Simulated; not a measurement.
# Te2Ni2Lu7, PBEsol with spin-orbit coupling: a self-consistent calculation at fixed positions

Program: an electronic-structure code (development build), plane waves with its own PAW datasets. The cell is strained, with displaced atoms. It was generated, and needn't be a real material.

## Input

Lengths are in Å, energies in eV and positions fractional. Keys for the starting density, mixing and convergence are left out.

```yaml
crystal:
  lattice:
    - [-1.898996, 7.607169, 4.692521]
    - [3.862708, -0.025865, 0.067958]
    - [1.796767, 7.501815, -4.56463]
  atoms:
    - { symbol: Te, position: [0.328261, 0.337793, 0.669706] }
    - { symbol: Ni, position: [0.312967, 0.067844, 0.170897] }
    - { symbol: Ni, position: [0.844813, 0.08751, 0.684838] }
    - { symbol: Te, position: [0.736084, 0.215676, 0.260683] }
    - { symbol: Lu, position: [0.080137, 0.719999, 0.619569] }
    - { symbol: Lu, position: [0.361901, 0.736718, 0.909261] }
    - { symbol: Lu, position: [0.005142, 0.999934, 0.999425] }
    - { symbol: Lu, position: [0.708785, 0.582112, 0.562168] }
    - { symbol: Lu, position: [0.460645, 0.592449, 0.271731] }
    - { symbol: Lu, position: [0.682287, 0.352792, 0.941154] }
    - { symbol: Lu, position: [0.06453, 0.378467, 0.30553] }
kpoints:
  mp_grid: { grid: [3, 5, 3], shift: [0.5, 0.5, 0.5] }
magnetization:
  noncollinear: true
  spin_orbit: true
scf:
  occupations: { method: fermi_dirac }
hamiltonian:
  pseudopotentials: { kind: paw_fr }
  xc: pbesol
basis:
  ecutwfc: 420
```

## Result

- Free energy: -127823.5946 eV per cell, -11620.3268 eV per atom (its zero depends on the PAW datasets)
- Energy extrapolated to zero smearing: -127823.4621 eV per cell
- Valence electrons: 243
- k-points at the start of the run: 23
- Spin: spinor wavefunctions, with every site's spin moment under 0.01 μB

Electrons near each atom are the smooth valence density's integral over a sphere (radii in Å: Te 1.40, Ni 1.38, Lu 1.40). The spheres may overlap, only waves up to 11 Å⁻¹ are summed, and the values aren't ionic charges.

| Atom | Electrons |
|---|---|
| Te 1 | 14.32 |
| Ni 2 | 17.63 |
| Ni 3 | 17.66 |
| Te 4 | 14.27 |
| Lu 5 | 22.86 |
| Lu 6 | 22.87 |
| Lu 7 | 22.80 |
| Lu 8 | 22.87 |
| Lu 9 | 22.91 |
| Lu 10 | 22.90 |
| Lu 11 | 22.87 |

Long-wave Fourier components of the smooth valence density, as the integral over the cell of the density times exp(-iG·r), in electrons:

| h k l | d, Å | Re | Im |
|---|---|---|---|
| 1 0 0 | 7.994 | 6.79 | -0.90 |
| 0 0 1 | 7.871 | 8.34 | -0.23 |
| 1 0 1 | 7.553 | -30.3 | -0.30 |
| 1 0 -1 | 4.660 | 0.56 | -23.7 |
| 2 0 1 | 4.463 | -1.31 | -4.85 |
| 1 0 2 | 4.398 | 11.2 | 2.07 |
| 2 0 0 | 3.997 | -6.36 | 4.67 |
| 0 0 2 | 3.935 | -12.5 | -16.4 |
| 2 0 2 | 3.777 | -2.04 | -8.41 |
| 1 -1 0 | 3.753 | 4.20 | 1.53 |
| 0 1 1 | 3.728 | 11.9 | -4.74 |
| 0 1 0 | 3.612 | -20.8 | -4.73 |
| 1 -1 -1 | 3.523 | -25.8 | -3.82 |
| 1 -1 1 | 3.267 | 9.60 | -2.19 |

This state isn't known to be the ground state.
